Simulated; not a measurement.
# Tl2, PBE: a self-consistent calculation at fixed positions

Program: an electronic-structure code (development build), plane waves with its own PAW datasets. The system is an isolated atom, molecule or cluster in a periodic box.

## Input

Lengths are in Å, energies in eV and positions fractional. Keys for the starting density, mixing and convergence are left out.

```yaml
crystal:
  lattice:
    - [8.618729, 0.0, 0.0]
    - [0.0, 7.796679, 0.0]
    - [0.0, 0.0, 8.246556]
  atoms:
    - { symbol: Tl, position: [0.170211, 0.813627, 0.554069] }
    - { symbol: Tl, position: [0.950217, 0.05881, 0.579748] }
kpoints:
  mp_grid: { grid: [1, 1, 1], shift: [0.0, 0.0, 0.0] }
magnetization:
  spin_polarized: false
scf:
  occupations: { method: fermi_dirac }
  lower_state_search: "off"
hamiltonian:
  pseudopotentials: { kind: paw }
  xc: pbe
basis:
  ecutwfc: 420
```

## Result

- Free energy: -22885.1250 eV per cell, -11442.5625 eV per atom (its zero depends on the PAW datasets)
- Energy extrapolated to zero smearing: -22884.9377 eV per cell
- Valence electrons: 26
- k-points at the start of the run: 1
- Spin: not polarised

Electrons near each atom are the smooth valence density's integral over a sphere (radii in Å: Tl 1.40). The spheres may overlap, only waves up to 11 Å⁻¹ are summed, and the values aren't ionic charges.

| Atom | Electrons |
|---|---|
| Tl 1 | 11.24 |
| Tl 2 | 11.24 |

Long-wave Fourier components of the smooth valence density, as its integral over the cell times exp(-iG·r), in electrons:

| h k l | d, Å | Re | Im |
|---|---|---|---|
| 1 0 0 | 8.619 | 16.9 | -6.74 |
| 0 0 1 | 8.247 | -21.4 | 9.55 |
| 0 1 0 | 7.797 | 15.3 | 6.50 |
| 1 0 1 | 5.958 | -12.3 | 12.6 |
| 1 0 -1 | 5.958 | -15.4 | -0.65 |
| 1 1 0 | 5.782 | 21.4 | 0.48 |
| 1 -1 0 | 5.782 | 1.67 | -1.65 |
| 0 1 1 | 5.665 | -13.9 | 0.27 |
| 0 1 -1 | 5.665 | -11.1 | -11.9 |
| 1 1 1 | 4.734 | -17.9 | 7.52 |
| 1 1 -1 | 4.734 | -17.8 | -8.42 |
| 1 -1 1 | 4.734 | -1.34 | 3.43 |
| 1 -1 -1 | 4.734 | -0.54 | 0.20 |
| 2 0 0 | 4.309 | 2.54 | -2.40 |

This state isn't known to be the ground state.
